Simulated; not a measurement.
# Mo2B4, r2SCAN: a self-consistent calculation at fixed positions

Program: an electronic-structure code (development build), plane waves with its own PAW datasets. The cell is a slab in vacuum. It was generated, and needn't be a real material.

## Input

Lengths are in Å, energies in eV and positions fractional. Keys for the starting density, mixing and convergence are left out.

```yaml
crystal:
  lattice:
    - [3.042643, 0.0, 0.0]
    - [0.147952, -3.014646, 0.0]
    - [0.0, 0.0, 21.33891624]
  atoms:
    - { symbol: Mo, position: [0.894804, 0.941823, 0.39833326] }
    - { symbol: Mo, position: [0.358969, 0.018921, 0.52005744] }
    - { symbol: B, position: [0.892672, 0.529162, 0.47775422] }
    - { symbol: B, position: [0.34311, 0.526871, 0.60166674] }
    - { symbol: B, position: [0.374769, 0.495228, 0.43820483] }
    - { symbol: B, position: [0.88135, 0.450305, 0.56575889] }
kpoints:
  mp_grid: { grid: [6, 6, 1], shift: [0.0, 0.0, 0.0] }
magnetization:
  spin_polarized: false
scf:
  occupations: { method: fermi_dirac }
  lower_state_search: "off"
hamiltonian:
  pseudopotentials: { kind: paw }
  xc: r2scan
efield:
  axis: 3
  dipole_correction: true
basis:
  ecutwfc: 500
```

## Result

- Free energy: -10558.7525 eV per cell, -1759.7921 eV per atom (its zero depends on the PAW datasets)
- Energy extrapolated to zero smearing: -10558.6989 eV per cell
- Valence electrons: 40
- k-points at the start of the run: 20
- Spin: not polarised

Electrons near each atom are the smooth valence density's integral over a sphere (radii in Å: Mo 1.40, B 1.15). The spheres may overlap, only waves up to 11 Å⁻¹ are summed, and the values aren't ionic charges.

| Atom | Electrons |
|---|---|
| Mo 1 | 12.88 |
| Mo 2 | 13.30 |
| B 3 | 3.66 |
| B 4 | 2.89 |
| B 5 | 3.51 |
| B 6 | 3.40 |

Long-wave Fourier components of the smooth valence density, as the integral over the cell of the density times exp(-iG·r), in electrons:

| h k l | d, Å | Re | Im |
|---|---|---|---|
| 0 0 1 | 21.339 | -35.5 | -5.07 |
| 0 0 2 | 10.669 | 24.1 | 7.37 |
| 0 0 3 | 7.113 | -10.7 | -5.68 |
| 0 0 4 | 5.335 | 0.37 | 0.86 |
| 0 0 5 | 4.268 | 4.25 | 4.92 |
| 0 0 6 | 3.557 | -3.40 | -9.34 |
| 0 0 7 | 3.048 | -0.56 | 11.0 |
| 1 0 0 | 3.039 | 1.65 | -1.61 |
| 0 1 0 | 3.015 | 9.40 | 1.83 |
| 1 0 1 | 3.009 | 2.84 | -1.64 |
| 1 0 -1 | 3.009 | -4.07 | 6.15 |
| 0 1 1 | 2.985 | -6.59 | -5.00 |
| 0 1 -1 | 2.985 | -10.2 | 2.42 |
| 1 0 2 | 2.923 | -7.59 | 2.37 |

This state isn't known to be the ground state.
